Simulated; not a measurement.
# GeCaP2O8, r2SCAN: a self-consistent calculation at fixed positions

Program: an electronic-structure code (development build), plane waves with its own PAW datasets. The cell is a known structure type with other elements put in, then strained and with its atoms displaced. It was generated, and needn't be a real material.

## Input

Lengths are in Å, energies in eV and positions fractional. Keys for the starting density, mixing and convergence are left out.

```yaml
crystal:
  lattice:
    - [3.890703, 2.387577, -0.03723]
    - [3.952617, -2.483631, -0.057206]
    - [0.607694, -0.035263, -7.241095]
  atoms:
    - { symbol: Ge, position: [0.995643, 0.006265, 0.986199] }
    - { symbol: Ca, position: [0.984856, 0.001739, 0.506553] }
    - { symbol: P, position: [0.355798, 0.396338, 0.802199] }
    - { symbol: P, position: [0.628918, 0.626105, 0.201715] }
    - { symbol: O, position: [0.223319, 0.238896, 0.960646] }
    - { symbol: O, position: [0.769309, 0.763905, 0.054894] }
    - { symbol: O, position: [0.30085, 0.289978, 0.601122] }
    - { symbol: O, position: [0.679022, 0.704869, 0.386963] }
    - { symbol: O, position: [0.717213, 0.247533, 0.813063] }
    - { symbol: O, position: [0.740663, 0.289602, 0.17779] }
    - { symbol: O, position: [0.287378, 0.754263, 0.174737] }
    - { symbol: O, position: [0.253684, 0.715551, 0.83589] }
kpoints:
  mp_grid: { grid: [5, 4, 3], shift: [0.5, 0.0, 0.0] }
magnetization:
  spin_polarized: false
scf:
  occupations: { method: fermi_dirac, width: 0.0834 }
  lower_state_search: "off"
hamiltonian:
  pseudopotentials: { kind: paw }
  xc: r2scan
basis:
  ecutwfc: 500
```

## Result

- Free energy: -12197.4595 eV per cell, -1016.4550 eV per atom (its zero depends on the PAW datasets)
- Energy extrapolated to zero smearing: -12197.4595 eV per cell
- Valence electrons: 82
- k-points at the start of the run: 31
- Spin: not polarised

Electrons near each atom are the smooth valence density's integral over a sphere (radii in Å: Ge 1.40, Ca 1.40, P 1.39, O 0.95). The spheres may overlap, only waves up to 11 Å⁻¹ are summed, and the values aren't ionic charges.

| Atom | Electrons |
|---|---|
| Ge 1 | 15.04 |
| Ca 2 | 8.21 |
| P 3 | 10.43 |
| P 4 | 11.85 |
| O 5 | 6.04 |
| O 6 | 6.13 |
| O 7 | 5.76 |
| O 8 | 5.96 |
| O 9 | 6.11 |
| O 10 | 6.10 |
| O 11 | 6.15 |
| O 12 | 6.23 |

Long-wave Fourier components of the smooth valence density, as the integral over the cell of the density times exp(-iG·r), in electrons:

| h k l | d, Å | Re | Im |
|---|---|---|---|
| 0 0 1 | 7.233 | 18.8 | 0.33 |
| 0 1 0 | 4.177 | 9.75 | -0.23 |
| 1 0 0 | 4.088 | 9.16 | 0.67 |
| 1 1 0 | 3.903 | 18.9 | -0.60 |
| 0 1 1 | 3.711 | 17.2 | 1.83 |
| 1 0 1 | 3.627 | 17.9 | 1.26 |
| 0 0 2 | 3.616 | 11.7 | 0.60 |
| 1 1 1 | 3.581 | -1.32 | 1.06 |
| 0 1 -1 | 3.530 | -7.29 | -0.71 |
| 1 0 -1 | 3.494 | -5.05 | -2.84 |
| 1 1 -1 | 3.306 | 19.4 | -1.99 |
| 0 1 2 | 2.816 | 14.0 | 0.24 |
| 1 1 2 | 2.789 | -2.82 | 2.64 |
| 1 0 2 | 2.769 | 16.0 | -0.44 |

This state isn't known to be the ground state.
